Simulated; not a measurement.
# Sm2Cu4, LDA: a self-consistent calculation at fixed positions

Program: an electronic-structure code (development build), plane waves with its own PAW datasets. The cell is a known structure type with other elements put in, at an estimated volume. It was generated, and needn't be a real material.

## Input

Lengths are in Å, energies in eV and positions fractional. Keys for the starting density, mixing and convergence are left out.

```yaml
crystal:
  lattice:
    - [-2.22217331, 3.56319071, 3.70524947]
    - [4.44434662, 0.0, 0.0]
    - [2.22217331, 3.56319071, -3.70524947]
  atoms:
    - { symbol: Sm, position: [0.782, 0.532, 0.718], spin: 5, spin_axis: [0.3968, 0.63625, -0.66162] }
    - { symbol: Sm, position: [0.218, 0.468, 0.282], spin: -5, spin_axis: [0.3968, 0.63625, -0.66162] }
    - { symbol: Cu, position: [0.22, 0.166, 0.888], spin: 1, spin_axis: [0.3968, 0.63625, -0.66162] }
    - { symbol: Cu, position: [0.612, 0.166, 0.28], spin: -1, spin_axis: [0.3968, 0.63625, -0.66162] }
    - { symbol: Cu, position: [0.78, 0.834, 0.112], spin: 1, spin_axis: [0.3968, 0.63625, -0.66162] }
    - { symbol: Cu, position: [0.388, 0.834, 0.72], spin: -1, spin_axis: [0.3968, 0.63625, -0.66162] }
kpoints:
  mp_grid: { grid: [4, 5, 4], shift: [0.0, 0.5, 0.0] }
magnetization:
  noncollinear: true
  spin_orbit: false
scf:
  occupations: { method: fermi_dirac }
hamiltonian:
  pseudopotentials: { kind: paw }
  xc: lda
basis:
  ecutwfc: 420
```

## Result

- Free energy: -42320.3368 eV per cell, -7053.3895 eV per atom (its zero depends on the PAW datasets)
- Energy extrapolated to zero smearing: -42320.0234 eV per cell
- Valence electrons: 108
- k-points at the start of the run: 27
- Spin: spinor wavefunctions
- Total spin moment of the cell: about (0.0, 0.0, 0.0) μB

Electrons near each atom are the smooth valence density's integral over a sphere (radii in Å: Sm 1.40, Cu 1.40). The spheres may overlap, only waves up to 11 Å⁻¹ are summed, and the values aren't ionic charges. The spin moments are the program's own, under a smooth weight round each atom that overlaps its neighbours', so an atom can show some of a neighbour's spin and they needn't add up to the total.

| Atom | Electrons | Spin moment (x, y, z), μB |
|---|---|---|
| Sm 1 | 13.82 | 2.09, 3.35, -3.48 |
| Sm 2 | 13.82 | -2.09, -3.35, 3.48 |
| Cu 3 | 18.54 | 0.00, 0.00, 0.00 |
| Cu 4 | 18.54 | 0.00, 0.00, 0.00 |
| Cu 5 | 18.54 | 0.00, 0.00, 0.00 |
| Cu 6 | 18.54 | 0.00, 0.00, 0.00 |

Long-wave Fourier components of the smooth valence density, as its integral over the cell times exp(-iG·r), in electrons:

| h k l | d, Å | Re | Im |
|---|---|---|---|
| 0 0 1 | 5.137 | 14.8 | 0.00 |
| 1 0 0 | 5.137 | -14.8 | 0.00 |
| 0 1 0 | 3.811 | 11.4 | 0.00 |
| 1 -1 -1 | 3.811 | 11.4 | 0.00 |
| 1 0 -1 | 3.705 | -12.1 | 0.00 |
| 1 0 1 | 3.563 | 28.5 | 0.00 |
| 0 1 -1 | 2.643 | 21.8 | 0.00 |
| 1 -1 -2 | 2.643 | 21.8 | 0.00 |
| 1 1 0 | 2.643 | -21.8 | 0.00 |
| 2 -1 -1 | 2.643 | -21.8 | 0.00 |
| 0 1 2 | 2.603 | 36.0 | 0.00 |
| 1 1 1 | 2.603 | 36.0 | 0.00 |
| 1 -1 1 | 2.603 | 36.0 | 0.00 |
| 2 -1 0 | 2.603 | 36.0 | 0.00 |

This state isn't known to be the ground state. An open f shell has many self-consistent states, and a run often ends in a higher one.
